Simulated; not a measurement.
# Rh5P4Mg, PBE: a self-consistent calculation at fixed positions

Program: an electronic-structure code (development build), plane waves with its own PAW datasets. The cell is a crystal's, with a point defect. It was generated, and needn't be a real material.

## Input

Lengths are in Å, energies in eV and positions fractional. Keys for the starting density, mixing and convergence are left out.

```yaml
crystal:
  lattice:
    - [3.562347, 6.320372, -0.017208]
    - [-3.507727, 6.288837, -0.030468]
    - [0.006638, -0.013781, 3.598092]
  atoms:
    - { symbol: Rh, position: [0.253619, 0.593925, 0.517807] }
    - { symbol: Rh, position: [0.623261, 0.151855, 0.476426] }
    - { symbol: Rh, position: [0.165381, 0.215515, 0.505264] }
    - { symbol: Rh, position: [0.939912, 0.522704, 0.098735] }
    - { symbol: Rh, position: [0.551895, 0.55081, 0.043076] }
    - { symbol: P, position: [0.325666, 0.351351, 0.994112] }
    - { symbol: Mg, position: [0.968838, 0.995376, 0.953768] }
    - { symbol: P, position: [0.836112, 0.380653, 0.499167] }
    - { symbol: P, position: [0.361441, 0.821612, 0.407924] }
    - { symbol: P, position: [0.808095, 0.811589, 0.458925] }
kpoints:
  mp_grid: { grid: [3, 3, 5], shift: [0.0, 0.0, 0.0] }
magnetization:
  spin_polarized: false
scf:
  occupations: { method: fermi_dirac, width: 0.0581 }
  lower_state_search: "off"
hamiltonian:
  pseudopotentials: { kind: paw }
  xc: pbe
total_charge: 1
basis:
  ecutwfc: 420
```

## Result

- Free energy: -36977.8791 eV per cell, -3697.7879 eV per atom (its zero depends on the PAW datasets)
- Energy extrapolated to zero smearing: -36977.8481 eV per cell
- Valence electrons: 114
- k-points at the start of the run: 23
- Spin: not polarised

Electrons near each atom are the smooth valence density's integral over a sphere (radii in Å: Rh 1.40, P 1.39, Mg 1.40). The spheres may overlap, only waves up to 11 Å⁻¹ are summed, and the values aren't ionic charges.

| Atom | Electrons |
|---|---|
| Rh 1 | 16.53 |
| Rh 2 | 16.35 |
| Rh 3 | 16.60 |
| Rh 4 | 16.76 |
| Rh 5 | 16.44 |
| P 6 | 4.84 |
| Mg 7 | 8.82 |
| P 8 | 5.51 |
| P 9 | 4.92 |
| P 10 | 4.95 |

Long-wave Fourier components of the smooth valence density, as its integral over the cell times exp(-iG·r), in electrons:

| h k l | d, Å | Re | Im |
|---|---|---|---|
| 1 1 0 | 6.304 | 3.87 | 5.16 |
| 1 0 0 | 6.190 | 4.05 | -4.81 |
| 0 1 0 | 6.144 | -22.8 | -10.1 |
| 2 1 0 | 3.627 | -21.5 | -6.16 |
| 1 2 0 | 3.599 | 2.63 | 21.0 |
| 0 0 1 | 3.598 | -11.7 | -10.1 |
| 1 -1 0 | 3.535 | 2.22 | 7.50 |
| 2 2 0 | 3.152 | 1.84 | 17.0 |
| 1 1 -1 | 3.135 | 9.46 | -21.5 |
| 1 1 1 | 3.115 | 2.28 | -9.47 |
| 0 1 -1 | 3.114 | -14.2 | 6.34 |
| 1 0 -1 | 3.111 | 0.46 | 16.5 |
| 1 0 1 | 3.110 | 11.2 | 17.7 |
| 0 1 1 | 3.095 | -11.1 | 23.8 |

This state isn't known to be the ground state.
